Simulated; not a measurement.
# Bi4Cl4S4, r2SCAN: a self-consistent calculation at fixed positions

Program: an electronic-structure code (development build), plane waves with its own PAW datasets. The cell is a slab in vacuum. It was generated, and needn't be a real material.

## Input

Lengths are in Å, energies in eV and positions fractional. Keys for the starting density, mixing and convergence are left out.

```yaml
crystal:
  lattice:
    - [4.103489, 0.0, 0.0]
    - [0.018174, -12.469204, 0.0]
    - [0.0, 0.0, 20.62330008]
  atoms:
    - { symbol: Bi, position: [0.349689, 0.842994, 0.58040431] }
    - { symbol: Bi, position: [0.767231, 0.776045, 0.41215518] }
    - { symbol: Bi, position: [0.298724, 0.177071, 0.4986442] }
    - { symbol: Bi, position: [0.801319, 0.450317, 0.49502085] }
    - { symbol: Cl, position: [0.372706, 0.491747, 0.58784482] }
    - { symbol: Cl, position: [0.788903, 0.133657, 0.41554104] }
    - { symbol: Cl, position: [0.279636, 0.628384, 0.41486314] }
    - { symbol: Cl, position: [0.834115, 0.987823, 0.58239979] }
    - { symbol: S, position: [0.28789, 0.925298, 0.44066972] }
    - { symbol: S, position: [0.83215, 0.699288, 0.54681144] }
    - { symbol: S, position: [0.285348, 0.377848, 0.42061664] }
    - { symbol: S, position: [0.847686, 0.257745, 0.57664083] }
kpoints:
  mp_grid: { grid: [5, 2, 1], shift: [0.5, 0.0, 0.0] }
magnetization:
  spin_polarized: false
scf:
  occupations: { method: gaussian, width: 0.0107 }
  lower_state_search: "off"
hamiltonian:
  pseudopotentials: { kind: paw }
  xc: r2scan
efield:
  axis: 3
  dipole_correction: true
  amplitude: 0.184
basis:
  ecutwfc: 500
```

## Result

- Free energy: -57607.3090 eV per cell, -4800.6091 eV per atom (its zero depends on the PAW datasets)
- Energy extrapolated to zero smearing: -57607.3090 eV per cell
- Valence electrons: 112
- k-points at the start of the run: 6
- Spin: not polarised

Electrons near each atom are the smooth valence density's integral over a sphere (radii in Å: Bi 1.40, Cl 1.28, S 1.32). The spheres may overlap, only waves up to 11 Å⁻¹ are summed, and the values aren't ionic charges.

| Atom | Electrons |
|---|---|
| Bi 1 | 12.53 |
| Bi 2 | 12.55 |
| Bi 3 | 12.56 |
| Bi 4 | 12.57 |
| Cl 5 | 6.20 |
| Cl 6 | 6.23 |
| Cl 7 | 6.22 |
| Cl 8 | 6.21 |
| S 9 | 5.11 |
| S 10 | 5.13 |
| S 11 | 5.20 |
| S 12 | 5.16 |

Long-wave Fourier components of the smooth valence density, as the integral over the cell of the density times exp(-iG·r), in electrons:

| h k l | d, Å | Re | Im |
|---|---|---|---|
| 0 0 1 | 20.623 | -100 | -1.75 |
| 0 1 0 | 12.469 | 1.48 | 6.73 |
| 0 1 1 | 10.671 | 0.67 | -1.86 |
| 0 1 -1 | 10.671 | -1.95 | -6.16 |
| 0 0 2 | 10.312 | 69.4 | 2.61 |
| 0 1 2 | 7.946 | -3.30 | -6.67 |
| 0 1 -2 | 7.946 | 0.11 | 0.49 |
| 0 0 3 | 6.874 | -31.0 | -2.25 |
| 0 2 0 | 6.235 | -8.85 | 8.87 |
| 0 1 3 | 6.020 | 5.34 | 15.7 |
| 0 1 -3 | 6.020 | 3.76 | 7.98 |
| 0 2 1 | 5.968 | 1.88 | -1.97 |
| 0 2 -1 | 5.968 | 13.1 | -12.9 |
| 0 2 2 | 5.335 | 5.16 | -4.76 |

This state isn't known to be the ground state.
